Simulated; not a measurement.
# PtTl2Cl6S4Sr2, r2SCAN: a self-consistent calculation at fixed positions

Program: an electronic-structure code (development build), plane waves with its own PAW datasets. The cell is a stack of two films. It was generated, and needn't be a real material.

## Input

Lengths are in Å, energies in eV and positions fractional. Keys for the starting density, mixing and convergence are left out.

```yaml
crystal:
  lattice:
    - [6.409388, 0.017261, 0.036276]
    - [-3.040441, -5.650415, -0.082603]
    - [0.064326, 0.13181, 11.3322]
  atoms:
    - { symbol: Pt, position: [0.490295, 0.762446, 0.294095] }
    - { symbol: Tl, position: [0.829686, 0.404707, 0.435176] }
    - { symbol: Tl, position: [0.12114, 0.074349, 0.149261] }
    - { symbol: Cl, position: [0.771664, 0.848402, 0.438886] }
    - { symbol: Cl, position: [0.308151, 0.86536, 0.427453] }
    - { symbol: Cl, position: [0.165158, 0.565806, 0.151843] }
    - { symbol: Cl, position: [0.644283, 0.579146, 0.149426] }
    - { symbol: Cl, position: [0.661577, 0.068313, 0.165951] }
    - { symbol: Cl, position: [0.317468, 0.405554, 0.440878] }
    - { symbol: S, position: [0.054525, 0.160858, 0.852472] }
    - { symbol: S, position: [0.476206, 0.792929, 0.949342] }
    - { symbol: S, position: [0.926577, 0.841719, 0.761308] }
    - { symbol: S, position: [0.500199, 0.228359, 0.683018] }
    - { symbol: Sr, position: [0.660718, 0.36256, 0.892546] }
    - { symbol: Sr, position: [0.363657, 0.650658, 0.708979] }
kpoints:
  mp_grid: { grid: [3, 3, 2], shift: [0.5, 0.0, 0.0] }
magnetization:
  spin_polarized: false
scf:
  occupations: { method: fermi_dirac, width: 0.0624 }
  lower_state_search: "off"
hamiltonian:
  pseudopotentials: { kind: paw }
  xc: r2scan
basis:
  ecutwfc: 500
```

## Result

- Free energy: -52700.0237 eV per cell, -3513.3349 eV per atom (its zero depends on the PAW datasets)
- Energy extrapolated to zero smearing: -52699.9409 eV per cell
- Valence electrons: 130
- k-points at the start of the run: 10
- Spin: not polarised

Electrons near each atom are the smooth valence density's integral over a sphere (radii in Å: Pt 1.40, Tl 1.40, Cl 1.28, S 1.32, Sr 1.40). The spheres may overlap, only waves up to 11 Å⁻¹ are summed, and the values aren't ionic charges.

| Atom | Electrons |
|---|---|
| Pt 1 | 17.11 |
| Tl 2 | 11.13 |
| Tl 3 | 11.13 |
| Cl 4 | 6.25 |
| Cl 5 | 6.36 |
| Cl 6 | 6.18 |
| Cl 7 | 6.23 |
| Cl 8 | 6.28 |
| Cl 9 | 6.15 |
| S 10 | 5.29 |
| S 11 | 5.07 |
| S 12 | 5.31 |
| S 13 | 5.21 |
| Sr 14 | 8.04 |
| Sr 15 | 7.94 |

Long-wave Fourier components of the smooth valence density, as its integral over the cell times exp(-iG·r), in electrons:

| h k l | d, Å | Re | Im |
|---|---|---|---|
| 0 0 1 | 11.329 | -4.24 | -23.9 |
| 0 0 2 | 5.665 | -13.9 | 10.4 |
| 0 1 0 | 5.641 | -2.94 | 13.1 |
| 1 0 0 | 5.636 | -19.9 | 1.11 |
| 1 -1 0 | 5.509 | 0.40 | 15.2 |
| 0 1 -1 | 5.097 | -5.07 | -2.27 |
| 1 0 -1 | 5.048 | 4.38 | -6.37 |
| 1 0 1 | 5.044 | 3.30 | 4.47 |
| 0 1 1 | 5.004 | 19.7 | -10.1 |
| 1 -1 1 | 4.997 | 22.7 | 0.23 |
| 1 -1 -1 | 4.912 | -6.93 | -4.97 |
| 0 1 -2 | 4.044 | -2.36 | -6.74 |
| 1 0 -2 | 3.997 | 19.9 | 12.9 |
| 1 0 2 | 3.993 | -1.02 | 0.62 |

This state isn't known to be the ground state.
